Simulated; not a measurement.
# RuSb, PBEsol with spin-orbit coupling: a self-consistent calculation at fixed positions

Program: an electronic-structure code (development build), plane waves with its own PAW datasets. The cell is a known structure type with other elements put in, at an estimated volume. It was generated, and needn't be a real material.

## Input

Lengths are in Å, energies in eV and positions fractional. Keys for the starting density, mixing and convergence are left out.

```yaml
crystal:
  lattice:
    - [3.50709965, 0.0, 0.0]
    - [-1.75355033, 3.03724235, 0.0]
    - [0.0, 0.0, 3.41874849]
  atoms:
    - { symbol: Ru, position: [0.0, 0.0, 0.0], spin: 2, spin_axis: [0.0, 0.0, 1.0] }
    - { symbol: Sb, position: [0.66667, 0.33333, 0.5] }
kpoints:
  mp_grid: { grid: [6, 6, 5], shift: [0.0, 0.0, 0.5] }
magnetization:
  noncollinear: true
  spin_orbit: true
scf:
  occupations: { method: fermi_dirac }
hamiltonian:
  pseudopotentials: { kind: paw_fr }
  xc: pbesol
basis:
  ecutwfc: 420
```

## Result

- Free energy: -12228.0781 eV per cell, -6114.0391 eV per atom (its zero depends on the PAW datasets)
- Energy extrapolated to zero smearing: -12228.0404 eV per cell
- Valence electrons: 31
- k-points at the start of the run: 30
- Spin: spinor wavefunctions, with every site's spin moment under 0.01 μB

Electrons near each atom are the smooth valence density's integral over a sphere (radii in Å: Ru 1.40, Sb 1.40). The spheres may overlap, only waves up to 11 Å⁻¹ are summed, and the values aren't ionic charges.

| Atom | Electrons |
|---|---|
| Ru 1 | 15.32 |
| Sb 2 | 13.40 |

Long-wave Fourier components of the smooth valence density, as its integral over the cell times exp(-iG·r), in electrons:

| h k l | d, Å | Re | Im |
|---|---|---|---|
| 0 0 1 | 3.419 | 1.07 | 0.00 |
| 1 0 0 | 3.037 | 5.32 | 7.73 |
| 0 1 0 | 3.037 | 5.32 | -7.73 |
| 1 -1 0 | 3.037 | 5.32 | -7.73 |
| 1 0 1 | 2.271 | 10.4 | -5.87 |
| 1 0 -1 | 2.271 | 10.4 | -5.87 |
| 0 1 1 | 2.271 | 10.4 | 5.87 |
| 0 1 -1 | 2.271 | 10.4 | 5.87 |
| 1 -1 1 | 2.271 | 10.4 | 5.87 |
| 1 -1 -1 | 2.271 | 10.4 | 5.87 |
| 1 1 0 | 1.754 | 9.49 | 0.00 |
| 2 -1 0 | 1.754 | 9.49 | 0.00 |
| 1 -2 0 | 1.754 | 9.49 | 0.00 |
| 0 0 2 | 1.709 | 9.03 | 0.00 |

This state isn't known to be the ground state.
